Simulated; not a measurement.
# Sr4NiSi4, r2SCAN: a self-consistent calculation at fixed positions

Program: an electronic-structure code (development build), plane waves with its own PAW datasets. The cell is a slab in vacuum. It was generated, and needn't be a real material.

## Input

Lengths are in Å, energies in eV and positions fractional. Keys for the starting density, mixing and convergence are left out.

```yaml
crystal:
  lattice:
    - [5.673548, 0.0, 0.0]
    - [-1.382378, -3.819001, 0.0]
    - [0.0, 0.0, 18.380454]
  atoms:
    - { symbol: Sr, position: [0.684706, 0.20638, 0.165506], spin: 0.0 }
    - { symbol: Sr, position: [0.118419, 0.918815, 0.054692], spin: 0.0 }
    - { symbol: Sr, position: [0.090926, 0.898999, 0.275032], spin: 0.0 }
    - { symbol: Sr, position: [0.265839, 0.487869, 0.427599], spin: 0.0 }
    - { symbol: Ni, position: [0.699256, 0.225432, 0.350248], spin: 2.0 }
    - { symbol: Si, position: [0.218403, 0.474429, 0.166927], spin: 0.0 }
    - { symbol: Si, position: [0.573038, 0.651934, 0.056059], spin: 0.0 }
    - { symbol: Si, position: [0.529067, 0.62464, 0.281426], spin: 0.0 }
    - { symbol: Si, position: [0.849516, 0.7895, 0.422053], spin: 0.0 }
kpoints:
  mp_grid: { grid: [4, 5, 1], shift: [0.5, 0.5, 0.0] }
magnetization:
  spin_polarized: true
scf:
  occupations: { method: fermi_dirac }
hamiltonian:
  pseudopotentials: { kind: paw }
  xc: r2scan
basis:
  ecutwfc: 500
```

## Result

- Free energy: -22621.3500 eV per cell, -2513.4833 eV per atom (its zero depends on the PAW datasets)
- Energy extrapolated to zero smearing: -22621.2747 eV per cell
- Valence electrons: 74
- k-points at the start of the run: 10
- Spin: collinear
- Total spin moment of the cell: about 0.9 μB

Electrons near each atom are the smooth valence density's integral over a sphere (radii in Å: Sr 1.40, Ni 1.38, Si 1.40). The spheres may overlap, only waves up to 11 Å⁻¹ are summed, and the values aren't ionic charges. The spin moments are the program's own, from other spheres that don't overlap.

| Atom | Electrons | Spin moment, μB |
|---|---|---|
| Sr 1 | 8.24 | 0.01 |
| Sr 2 | 8.14 | 0.00 |
| Sr 3 | 8.23 | 0.02 |
| Sr 4 | 8.09 | 0.02 |
| Ni 5 | 17.51 | 0.30 |
| Si 6 | 3.40 | 0.00 |
| Si 7 | 3.15 | 0.03 |
| Si 8 | 3.35 | 0.04 |
| Si 9 | 3.17 | 0.14 |

Long-wave Fourier components of the smooth valence density, as its integral over the cell times exp(-iG·r), in electrons:

| h k l | d, Å | Re | Im |
|---|---|---|---|
| 0 0 1 | 18.381 | -5.28 | -50.4 |
| 0 0 2 | 9.190 | -6.25 | 11.8 |
| 0 0 3 | 6.127 | 13.9 | -16.2 |
| 1 0 0 | 5.335 | -0.29 | 7.42 |
| 1 0 1 | 5.123 | 12.1 | -4.30 |
| 1 0 -1 | 5.123 | -6.01 | -6.81 |
| 1 0 2 | 4.614 | -6.64 | -12.1 |
| 1 0 -2 | 4.614 | 10.3 | -5.86 |
| 0 0 4 | 4.595 | -11.5 | -7.28 |
| 1 0 3 | 4.023 | 0.07 | 9.61 |
| 1 0 -3 | 4.023 | -0.15 | 6.60 |
| 0 1 0 | 3.819 | 4.20 | -10.2 |
| 1 -1 0 | 3.772 | -10.9 | -5.53 |
| 0 1 1 | 3.739 | -3.68 | 3.74 |

This state isn't known to be the ground state.
